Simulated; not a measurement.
# PbO6Zn, HSE06: a self-consistent calculation at fixed positions

Program: an electronic-structure code (development build), plane waves with its own PAW datasets. The cell is a known structure type with other elements put in, at an estimated volume. It was generated, and needn't be a real material.

## Input

Lengths are in Å, energies in eV and positions fractional. Keys for the starting density, mixing and convergence are left out.

```yaml
crystal:
  lattice:
    - [2.436357, 4.219891, 0.0]
    - [-2.436357, 4.219891, 0.0]
    - [0.0, -2.813258, 4.41132]
  atoms:
    - { symbol: Pb, position: [0.5, 0.5, 0.5] }
    - { symbol: O, position: [0.239, 0.619, 0.76] }
    - { symbol: O, position: [0.902, 0.239, 0.76] }
    - { symbol: O, position: [0.619, 0.902, 0.76] }
    - { symbol: O, position: [0.761, 0.381, 0.24] }
    - { symbol: O, position: [0.098, 0.761, 0.24] }
    - { symbol: O, position: [0.381, 0.098, 0.24] }
    - { symbol: Zn, position: [0.0, 0.0, 0.0] }
kpoints:
  mp_grid: { grid: [3, 3, 2], shift: [0, 0, 0] }
magnetization:
  spin_polarized: false
scf:
  occupations: { method: fermi_dirac, width: 0.052 }
hamiltonian:
  pseudopotentials: { kind: paw }
  xc: hse06
basis:
  ecutwfc: 420
```

## Result

The hybrid ran on the mesh above. Its free energy and density were then corrected to a 5×5×4 mesh, by adding the change that a PBE run showed between the two meshes.

- Free energy: -18606.9362 eV per cell, -2325.8670 eV per atom (its zero depends on the PAW datasets)
- Valence electrons: 62
- k-points at the start of the run: 10
- Spin: not polarised

Electrons near each atom are the smooth valence density's integral over a sphere (radii in Å: Pb 1.40, O 0.95, Zn 1.40). The spheres may overlap, only waves up to 11 Å⁻¹ are summed, and the values aren't ionic charges.

| Atom | Electrons |
|---|---|
| Pb 1 | 12.94 |
| O 2 | 5.54 |
| O 3 | 5.55 |
| O 4 | 5.54 |
| O 5 | 5.54 |
| O 6 | 5.55 |
| O 7 | 5.54 |
| Zn 8 | 13.32 |

Long-wave Fourier components of the smooth valence density, as its integral over the cell times exp(-iG·r), in electrons:

| h k l | d, Å | Re | Im |
|---|---|---|---|
| 0 0 1 | 4.411 | 1.82 | 0.00 |
| 1 1 -1 | 4.020 | 1.61 | 0.00 |
| 0 1 0 | 4.020 | 1.61 | 0.00 |
| 1 0 0 | 4.020 | 1.63 | 0.00 |
| 1 1 0 | 3.558 | 19.9 | 0.00 |
| 0 1 -1 | 3.558 | 19.9 | 0.00 |
| 1 0 -1 | 3.558 | 19.9 | 0.00 |
| 0 1 1 | 2.604 | 11.9 | 0.00 |
| 1 0 1 | 2.604 | 11.8 | 0.00 |
| 1 1 -2 | 2.604 | 11.8 | 0.00 |
| 1 2 -1 | 2.436 | 2.37 | 0.00 |
| 1 -1 0 | 2.436 | 2.35 | 0.00 |
| 2 1 -1 | 2.436 | 2.39 | 0.00 |
| 0 1 -2 | 2.242 | 0.84 | 0.00 |

This state isn't known to be the ground state.
